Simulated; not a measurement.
# K2Co2S4, a composed functional: a self-consistent calculation at fixed positions

Program: an electronic-structure code (development build), plane waves with its own PAW datasets. The cell is a known structure type with other elements put in, at an estimated volume. It was generated, and needn't be a real material.

## Input

Lengths are in Å, energies in eV and positions fractional. Keys for the starting density, mixing and convergence are left out.

```yaml
crystal:
  lattice:
    - [4.51055912, 0.0, 0.0]
    - [0.0, 4.51055912, 0.0]
    - [0.0, 0.0, 8.82955729]
  atoms:
    - { symbol: K, position: [0.25, 0.25, 0.6975] }
    - { symbol: K, position: [0.75, 0.75, 0.3025] }
    - { symbol: Co, position: [0.25, 0.25, 0.0933] }
    - { symbol: Co, position: [0.75, 0.75, 0.9067] }
    - { symbol: S, position: [0.25, 0.25, 0.3488] }
    - { symbol: S, position: [0.75, 0.75, 0.6512] }
    - { symbol: S, position: [0.75, 0.25, 0.0] }
    - { symbol: S, position: [0.25, 0.75, 0.0] }
kpoints:
  mp_grid: { grid: [4, 4, 2], shift: [0.0, 0.0, 0.0] }
magnetization:
  spin_polarized: false
scf:
  occupations: { method: fermi_dirac }
  lower_state_search: "off"
hamiltonian:
  pseudopotentials: { kind: paw }
  xc: { exchange: slater, correlation: vwn5 }
basis:
  ecutwfc: 420
```

## Result

- Free energy: -16601.5565 eV per cell, -2075.1946 eV per atom (its zero depends on the PAW datasets)
- Energy extrapolated to zero smearing: -16601.4009 eV per cell
- Valence electrons: 76
- k-points at the start of the run: 12
- Spin: not polarised

Electrons near each atom are the smooth valence density's integral over a sphere (radii in Å: K 1.40, Co 1.39, S 1.32). The spheres may overlap, only waves up to 11 Å⁻¹ are summed, and the values aren't ionic charges.

| Atom | Electrons |
|---|---|
| K 1 | 7.86 |
| K 2 | 7.86 |
| Co 3 | 16.65 |
| Co 4 | 16.65 |
| S 5 | 5.13 |
| S 6 | 5.13 |
| S 7 | 5.26 |
| S 8 | 5.26 |

Long-wave Fourier components of the smooth valence density, as its integral over the cell times exp(-iG·r), in electrons:

| h k l | d, Å | Re | Im |
|---|---|---|---|
| 0 0 1 | 8.830 | 26.2 | 0.00 |
| 0 0 2 | 4.415 | 6.20 | 0.00 |
| 0 1 1 | 4.017 | -10.1 | 0.00 |
| 0 1 -1 | 4.017 | 10.1 | 0.00 |
| 1 0 1 | 4.017 | -10.1 | 0.00 |
| 1 0 -1 | 4.017 | 10.1 | 0.00 |
| 1 1 0 | 3.189 | -36.4 | 0.00 |
| 1 -1 0 | 3.189 | 36.4 | 0.00 |
| 0 1 2 | 3.155 | -24.8 | 0.00 |
| 0 1 -2 | 3.155 | 24.8 | 0.00 |
| 1 0 2 | 3.155 | -24.8 | 0.00 |
| 1 0 -2 | 3.155 | 24.8 | 0.00 |
| 1 1 1 | 3.000 | -9.54 | 0.00 |
| 1 1 -1 | 3.000 | -9.54 | 0.00 |

This state isn't known to be the ground state.
